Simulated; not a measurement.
# Cu2O4Ag2, PBEsol: a self-consistent calculation at fixed positions

Program: an electronic-structure code (development build), plane waves with its own PAW datasets. The cell matches entry 3000419 of the Crystallography Open Database, at 1.038 times its volume per atom.

## Input

Lengths are in Å, energies in eV and positions fractional. Keys for the starting density, mixing and convergence are left out.

```yaml
crystal:
  lattice:
    - [3.07652929, 0.0, 0.0]
    - [-1.53826465, 2.66435131, 0.0]
    - [0.0, 0.0, 12.54806864]
  atoms:
    - { symbol: Cu, position: [0.0, 0.0, 0.0], spin: 1, spin_axis: [1.0, 0.0, 0.0] }
    - { symbol: Cu, position: [0.0, 0.0, 0.5], spin: 1, spin_axis: [-0.5, 0.86602, 0.0] }
    - { symbol: O, position: [0.33333, 0.66667, 0.08333] }
    - { symbol: O, position: [0.66667, 0.33333, 0.58333] }
    - { symbol: O, position: [0.33333, 0.66667, 0.41667] }
    - { symbol: O, position: [0.66667, 0.33333, 0.91667] }
    - { symbol: Ag, position: [0.33333, 0.66667, 0.25] }
    - { symbol: Ag, position: [0.66667, 0.33333, 0.75] }
kpoints:
  mp_grid: { grid: [7, 7, 2], shift: [0.0, 0.0, 0.0] }
magnetization:
  noncollinear: true
  spin_orbit: false
scf:
  occupations: { method: cold, width: 0.1747 }
hamiltonian:
  pseudopotentials: { kind: paw }
  xc: pbesol
basis:
  ecutwfc: 420
```

## Result

- Free energy: -30457.5777 eV per cell, -3807.1972 eV per atom (its zero depends on the PAW datasets)
- Energy extrapolated to zero smearing: -30457.5762 eV per cell
- Valence electrons: 100
- k-points at the start of the run: 16
- Spin: spinor wavefunctions
- Total spin moment of the cell: about (1.5, 2.6, 0.0) μB

Electrons near each atom are the smooth valence density's integral over a sphere (radii in Å: Cu 1.40, O 0.95, Ag 1.40). The spheres may overlap, only waves up to 11 Å⁻¹ are summed, and the values aren't ionic charges. The spin moments are the program's own, under a smooth weight round each atom that overlaps its neighbours', so an atom can show some of a neighbour's spin and they needn't add up to the total.

| Atom | Electrons | Spin moment (x, y, z), μB |
|---|---|---|
| Cu 1 | 18.83 | 0.37, 0.63, 0.00 |
| Cu 2 | 18.83 | 0.36, 0.64, 0.00 |
| O 3 | 5.55 | 0.20, 0.35, 0.00 |
| O 4 | 5.55 | 0.20, 0.35, 0.00 |
| O 5 | 5.55 | 0.20, 0.35, 0.00 |
| O 6 | 5.55 | 0.20, 0.35, 0.00 |
| Ag 7 | 18.09 | 0.04, 0.07, 0.00 |
| Ag 8 | 18.09 | 0.04, 0.07, 0.00 |

Long-wave Fourier components of the smooth valence density, as the integral over the cell of the density times exp(-iG·r), in electrons:

| h k l | d, Å | Re | Im |
|---|---|---|---|
| 0 0 2 | 6.274 | 12.3 | 0.00 |
| 0 0 4 | 3.137 | 46.2 | 0.00 |
| 0 1 0 | 2.664 | 7.71 | 0.00 |
| 1 0 0 | 2.664 | 7.71 | 0.00 |
| 1 -1 0 | 2.664 | 7.71 | 0.00 |
| 0 1 1 | 2.606 | 26.2 | 0.00 |
| 0 1 -1 | 2.606 | -26.2 | 0.00 |
| 1 0 1 | 2.606 | -26.2 | 0.00 |
| 1 0 -1 | 2.606 | 26.2 | 0.00 |
| 1 -1 1 | 2.606 | 26.2 | 0.00 |
| 1 -1 -1 | 2.606 | -26.2 | 0.00 |
| 0 1 2 | 2.452 | 32.8 | 0.00 |
| 0 1 -2 | 2.452 | 32.8 | 0.00 |
| 1 0 2 | 2.452 | 32.8 | 0.00 |

This state isn't known to be the ground state.
